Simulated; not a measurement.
# Lu4Ru4Si8, a composed functional: a self-consistent calculation at fixed positions

Program: an electronic-structure code (development build), plane waves with its own PAW datasets. The cell is a known structure type with other elements put in, at an estimated volume. It was generated, and needn't be a real material.

## Input

Lengths are in Å, energies in eV and positions fractional. Keys for the starting density, mixing and convergence are left out.

```yaml
crystal:
  lattice:
    - [6.46437592, 0.0, 0.0]
    - [0.0, 5.81894031, 0.0]
    - [0.0, 0.0, 6.99296637]
  atoms:
    - { symbol: Lu, position: [0.0105, 0.25, 0.1648] }
    - { symbol: Lu, position: [0.4895, 0.75, 0.6648] }
    - { symbol: Lu, position: [0.5105, 0.25, 0.3352] }
    - { symbol: Lu, position: [0.9895, 0.75, 0.8352] }
    - { symbol: Ru, position: [0.1816, 0.25, 0.6824] }
    - { symbol: Ru, position: [0.3184, 0.75, 0.1824] }
    - { symbol: Ru, position: [0.6816, 0.25, 0.8176] }
    - { symbol: Ru, position: [0.8184, 0.75, 0.3176] }
    - { symbol: Si, position: [0.358, 0.084, 0.964] }
    - { symbol: Si, position: [0.142, 0.916, 0.464] }
    - { symbol: Si, position: [0.858, 0.416, 0.536] }
    - { symbol: Si, position: [0.642, 0.584, 0.036] }
    - { symbol: Si, position: [0.642, 0.916, 0.036] }
    - { symbol: Si, position: [0.858, 0.084, 0.536] }
    - { symbol: Si, position: [0.142, 0.584, 0.464] }
    - { symbol: Si, position: [0.358, 0.416, 0.964] }
kpoints:
  mp_grid: { grid: [3, 3, 3], shift: [0.0, 0.5, 0.0] }
magnetization:
  spin_polarized: false
scf:
  occupations: { method: fermi_dirac, width: 0.0322 }
  lower_state_search: "off"
hamiltonian:
  pseudopotentials: { kind: paw }
  xc: { exchange: { rpbe: 0.74, rpw86: 0.26 }, correlation: lyp }
basis:
  ecutwfc: 420
```

## Result

- Free energy: -87699.1999 eV per cell, -5481.2000 eV per atom (its zero depends on the PAW datasets)
- Energy extrapolated to zero smearing: -87699.1746 eV per cell
- Valence electrons: 196
- k-points at the start of the run: 8
- Spin: not polarised

Electrons near each atom are the smooth valence density's integral over a sphere (radii in Å: Lu 1.40, Ru 1.40, Si 1.40). The spheres may overlap, only waves up to 11 Å⁻¹ are summed, and the values aren't ionic charges.

| Atom | Electrons |
|---|---|
| Lu 1 | 22.93 |
| Lu 2 | 22.93 |
| Lu 3 | 22.93 |
| Lu 4 | 22.93 |
| Ru 5 | 15.36 |
| Ru 6 | 15.36 |
| Ru 7 | 15.36 |
| Ru 8 | 15.36 |
| Si 9 | 4.42 |
| Si 10 | 4.42 |
| Si 11 | 4.42 |
| Si 12 | 4.42 |
| Si 13 | 4.42 |
| Si 14 | 4.42 |
| Si 15 | 4.42 |
| Si 16 | 4.42 |

Long-wave Fourier components of the smooth valence density, as its integral over the cell times exp(-iG·r), in electrons:

| h k l | d, Å | Re | Im |
|---|---|---|---|
| 1 0 1 | 4.747 | 21.8 | 0.00 |
| 1 0 -1 | 4.747 | 21.8 | 0.00 |
| 0 1 1 | 4.473 | -22.5 | 0.00 |
| 0 1 -1 | 4.473 | 22.5 | 0.00 |
| 1 1 1 | 3.678 | 8.95 | 0.00 |
| 1 1 -1 | 3.678 | 8.95 | 0.00 |
| 1 -1 1 | 3.678 | -8.95 | 0.00 |
| 1 -1 -1 | 3.678 | -8.95 | 0.00 |
| 0 0 2 | 3.497 | -52.9 | 0.00 |
| 2 0 0 | 3.232 | 41.6 | 0.00 |
| 1 0 2 | 3.075 | -28.1 | 0.00 |
| 1 0 -2 | 3.075 | 28.1 | 0.00 |
| 2 0 1 | 2.934 | 16.8 | 0.00 |
| 2 0 -1 | 2.934 | -16.8 | 0.00 |

This state isn't known to be the ground state.
